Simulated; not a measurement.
# InAuTi, HSE06: a self-consistent calculation at fixed positions

Program: an electronic-structure code (development build), plane waves with its own PAW datasets. The system is an isolated atom, molecule or cluster in a periodic box.

## Input

Lengths are in Å, energies in eV and positions fractional. Keys for the starting density, mixing and convergence are left out.

```yaml
crystal:
  lattice:
    - [13.06532, 0.0, 0.0]
    - [0.0, 12.12702, 0.0]
    - [0.0, 0.0, 10.849115]
  atoms:
    - { symbol: In, position: [0.616625408, 0.58079938, 0.538311519] }
    - { symbol: Au, position: [0.495947107, 0.413037292, 0.461688481] }
    - { symbol: Ti, position: [0.383374592, 0.586962708, 0.505057534], spin: 1 }
kpoints:
  mp_grid: { grid: [1, 1, 1], shift: [0, 0, 0] }
magnetization:
  spin_polarized: true
scf:
  occupations: { method: fermi_dirac }
hamiltonian:
  pseudopotentials: { kind: paw }
  xc: hse06
basis:
  ecutwfc: 420
```

## Result

- Free energy: -21248.0045 eV per cell, -7082.6682 eV per atom (its zero depends on the PAW datasets)
- Valence electrons: 44
- k-points at the start of the run: 1
- Spin: collinear
- Total spin moment of the cell: about 2.0 μB

Electrons near each atom are the smooth valence density's integral over a sphere (radii in Å: In 1.40, Au 1.40, Ti 1.40). The spheres may overlap, only waves up to 11 Å⁻¹ are summed, and the values aren't ionic charges. The spin moments are the program's own, from other spheres that don't overlap.

| Atom | Electrons | Spin moment, μB |
|---|---|---|
| In 1 | 11.31 | -0.04 |
| Au 2 | 17.83 | 0.00 |
| Ti 3 | 10.49 | 1.66 |

Long-wave Fourier components of the smooth valence density, as its integral over the cell times exp(-iG·r), in electrons:

| h k l | d, Å | Re | Im |
|---|---|---|---|
| 1 0 0 | 13.065 | -36.4 | 0.23 |
| 0 1 0 | 12.127 | -36.4 | 2.34 |
| 0 0 1 | 10.849 | -41.1 | -1.06 |
| 1 1 0 | 8.888 | 29.8 | 0.38 |
| 1 -1 0 | 8.888 | 30.5 | -1.03 |
| 1 0 1 | 8.347 | 32.3 | 1.84 |
| 1 0 -1 | 8.347 | 35.9 | -1.89 |
| 0 1 1 | 8.086 | 30.3 | -1.37 |
| 0 1 -1 | 8.086 | 37.9 | -3.15 |
| 1 1 1 | 6.875 | -23.3 | -2.74 |
| 1 1 -1 | 6.875 | -32.8 | 1.84 |
| 1 -1 1 | 6.875 | -30.3 | -0.11 |
| 1 -1 -1 | 6.875 | -26.7 | 1.54 |
| 2 0 0 | 6.533 | 19.5 | 0.06 |

This state isn't known to be the ground state.
